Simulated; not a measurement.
# N2OH4, PBE: a self-consistent calculation at fixed positions

Program: an electronic-structure code (development build), plane waves with its own PAW datasets. The system is an isolated atom, molecule or cluster in a periodic box.

## Input

Lengths are in Å, energies in eV and positions fractional. Keys for the starting density, mixing and convergence are left out.

```yaml
crystal:
  lattice:
    - [9.945533, 0.0, 0.0]
    - [0.0, 9.512512, 0.0]
    - [0.0, 0.0, 9.925022]
  atoms:
    - { symbol: "N", position: [0.458379757, 0.507897586, 0.370361757] }
    - { symbol: O, position: [0.55458808, 0.431052307, 0.4408252] }
    - { symbol: "N", position: [0.548027785, 0.474378454, 0.571117174] }
    - { symbol: H, position: [0.369597938, 0.495609819, 0.416059925] }
    - { symbol: H, position: [0.482262012, 0.61357752, 0.382678642] }
    - { symbol: H, position: [0.566714568, 0.38642248, 0.629638243] }
    - { symbol: H, position: [0.630402062, 0.537598167, 0.587480113] }
kpoints:
  mp_grid: { grid: [1, 1, 1], shift: [0.0, 0.0, 0.0] }
magnetization:
  spin_polarized: false
scf:
  occupations: { method: fermi_dirac, width: 0.0817 }
  lower_state_search: "off"
hamiltonian:
  pseudopotentials: { kind: paw }
  xc: pbe
basis:
  ecutwfc: 420
```

## Result

- Free energy: -1396.0307 eV per cell, -199.4330 eV per atom (its zero depends on the PAW datasets)
- Energy extrapolated to zero smearing: -1396.0307 eV per cell
- Valence electrons: 20
- k-points at the start of the run: 1
- Spin: not polarised

Electrons near each atom are the smooth valence density's integral over a sphere (radii in Å: N 1.02, O 0.95, H 0.66). The spheres may overlap, only waves up to 11 Å⁻¹ are summed, and the values aren't ionic charges.

| Atom | Electrons |
|---|---|
| N 1 | 5.53 |
| O 2 | 6.01 |
| N 3 | 5.60 |
| H 4 | 1.01 |
| H 5 | 0.94 |
| H 6 | 0.94 |
| H 7 | 0.96 |

Long-wave Fourier components of the smooth valence density, as its integral over the cell times exp(-iG·r), in electrons:

| h k l | d, Å | Re | Im |
|---|---|---|---|
| 1 0 0 | 9.945 | -17.9 | 2.36 |
| 0 0 1 | 9.925 | -15.9 | -3.61 |
| 0 1 0 | 9.512 | -18.1 | -2.86 |
| 1 0 1 | 7.025 | 12.6 | 1.01 |
| 1 0 -1 | 7.025 | 15.9 | -5.73 |
| 1 1 0 | 6.874 | 17.5 | 0.58 |
| 1 -1 0 | 6.874 | 15.0 | -4.60 |
| 0 1 1 | 6.868 | 14.6 | 5.89 |
| 0 1 -1 | 6.868 | 14.3 | -0.71 |
| 1 1 1 | 5.651 | -12.6 | -3.57 |
| 1 1 -1 | 5.651 | -15.4 | 2.96 |
| 1 -1 1 | 5.651 | -10.1 | 1.52 |
| 1 -1 -1 | 5.651 | -13.6 | 7.29 |
| 2 0 0 | 4.973 | 12.7 | -3.92 |

This state isn't known to be the ground state.
